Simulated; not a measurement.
# Cd2AgAu, PBE: a self-consistent calculation at fixed positions

Program: an electronic-structure code (development build), plane waves with its own PAW datasets. The cell is a known structure type with other elements put in, at an estimated volume. It was generated, and needn't be a real material.

## Input

Lengths are in Å, energies in eV and positions fractional. Keys for the starting density, mixing and convergence are left out.

```yaml
crystal:
  lattice:
    - [0.0, 3.398529, 3.398529]
    - [3.398529, 0.0, 3.398529]
    - [3.398529, 3.398529, 0.0]
  atoms:
    - { symbol: Cd, position: [0.25, 0.25, 0.25] }
    - { symbol: Cd, position: [0.75, 0.75, 0.75] }
    - { symbol: Ag, position: [0.0, 0.0, 0.0] }
    - { symbol: Au, position: [0.5, 0.5, 0.5] }
kpoints:
  mp_grid: { grid: [5, 5, 5], shift: [0.0, 0.0, 0.0] }
magnetization:
  spin_polarized: false
scf:
  occupations: { method: fermi_dirac }
  lower_state_search: "off"
hamiltonian:
  pseudopotentials: { kind: paw }
  xc: pbe
basis:
  ecutwfc: 420
```

## Result

- Free energy: -37249.3809 eV per cell, -9312.3452 eV per atom (its zero depends on the PAW datasets)
- Energy extrapolated to zero smearing: -37249.3628 eV per cell
- Valence electrons: 78
- k-points at the start of the run: 10
- Spin: not polarised

Electrons near each atom are the smooth valence density's integral over a sphere (radii in Å: Cd 1.40, Ag 1.40, Au 1.40). The spheres may overlap, only waves up to 11 Å⁻¹ are summed, and the values aren't ionic charges.

| Atom | Electrons |
|---|---|
| Cd 1 | 18.73 |
| Cd 2 | 18.73 |
| Ag 3 | 18.02 |
| Au 4 | 17.80 |

Long-wave Fourier components of the smooth valence density, as the integral over the cell of the density times exp(-iG·r), in electrons:

| h k l | d, Å | Re | Im |
|---|---|---|---|
| 0 0 1 | 3.924 | 0.59 | 0.00 |
| 0 1 0 | 3.924 | 0.59 | 0.00 |
| 1 0 0 | 3.924 | 0.59 | 0.00 |
| 1 1 1 | 3.924 | 0.59 | 0.00 |
| 0 1 1 | 3.398 | -2.38 | 0.00 |
| 1 0 1 | 3.398 | -2.38 | 0.00 |
| 1 1 0 | 3.398 | -2.38 | 0.00 |
| 0 1 -1 | 2.403 | 42.1 | 0.00 |
| 1 0 -1 | 2.403 | 42.1 | 0.00 |
| 1 1 2 | 2.403 | 42.1 | 0.00 |
| 1 2 1 | 2.403 | 42.1 | 0.00 |
| 1 -1 0 | 2.403 | 42.1 | 0.00 |
| 2 1 1 | 2.403 | 42.1 | 0.00 |
| 0 1 2 | 2.049 | 1.32 | 0.00 |

This state isn't known to be the ground state.
